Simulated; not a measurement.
# Cu2S2, r2SCANh: a self-consistent calculation at fixed positions

Program: an electronic-structure code (development build), plane waves with its own PAW datasets. The cell is a known structure type with other elements put in, at an estimated volume. It was generated, and needn't be a real material.

## Input

Lengths are in Å, energies in eV and positions fractional. Keys for the starting density, mixing and convergence are left out.

```yaml
crystal:
  lattice:
    - [2.73835596, 2.0112545, 0.0]
    - [2.73835596, -2.0112545, 0.0]
    - [0.99412293, 0.0, -5.92157982]
  atoms:
    - { symbol: Cu, position: [0.5, 0.0, 0.0], spin: 1.0 }
    - { symbol: Cu, position: [0.0, 0.5, 0.5], spin: -1.0 }
    - { symbol: S, position: [0.42, 0.58, 0.75], spin: 0.0 }
    - { symbol: S, position: [0.58, 0.42, 0.25], spin: 0.0 }
kpoints:
  mp_grid: { grid: [3, 3, 2], shift: [0, 0, 0] }
magnetization:
  spin_polarized: true
scf:
  occupations: { method: fermi_dirac }
hamiltonian:
  pseudopotentials: { kind: paw }
  xc: r2scanh
basis:
  ecutwfc: 500
```

## Result

The hybrid ran on the mesh above. Its free energy and density were then corrected to a 6×6×3 mesh, by adding the change that an r2SCAN run showed between the two meshes.

- Free energy: -15072.8622 eV per cell, -3768.2155 eV per atom (its zero depends on the PAW datasets)
- Valence electrons: 50
- k-points at the start of the run: 10
- Spin: collinear
- Total spin moment of the cell: about 0.2 μB

Electrons near each atom are the smooth valence density's integral over a sphere (radii in Å: Cu 1.40, S 1.32). The spheres may overlap, only waves up to 11 Å⁻¹ are summed, and the values aren't ionic charges. The spin moments are the program's own, from other spheres that don't overlap.

| Atom | Electrons | Spin moment, μB |
|---|---|---|
| Cu 1 | 18.76 | 0.04 |
| Cu 2 | 18.76 | 0.04 |
| S 3 | 5.42 | 0.04 |
| S 4 | 5.42 | 0.04 |

Long-wave Fourier components of the smooth valence density, as its integral over the cell times exp(-iG·r), in electrons:

| h k l | d, Å | Re | Im |
|---|---|---|---|
| 1 0 0 | 3.226 | -5.14 | 0.00 |
| 0 1 0 | 3.226 | -5.14 | 0.00 |
| 0 0 2 | 2.961 | 23.7 | 0.00 |
| 0 1 1 | 2.958 | 26.5 | 0.00 |
| 1 0 1 | 2.958 | -26.5 | 0.00 |
| 1 0 -1 | 2.722 | -29.9 | 0.00 |
| 0 1 -1 | 2.722 | 29.9 | 0.00 |
| 1 1 0 | 2.701 | -23.4 | 0.00 |
| 0 1 2 | 2.297 | 2.45 | 0.00 |
| 1 0 2 | 2.297 | 2.45 | 0.00 |
| 1 1 2 | 2.183 | -26.7 | 0.00 |
| 0 1 -2 | 2.081 | 1.56 | 0.00 |
| 1 0 -2 | 2.081 | 1.56 | 0.00 |
| 1 -1 0 | 2.011 | -22.2 | 0.00 |

This state isn't known to be the ground state.
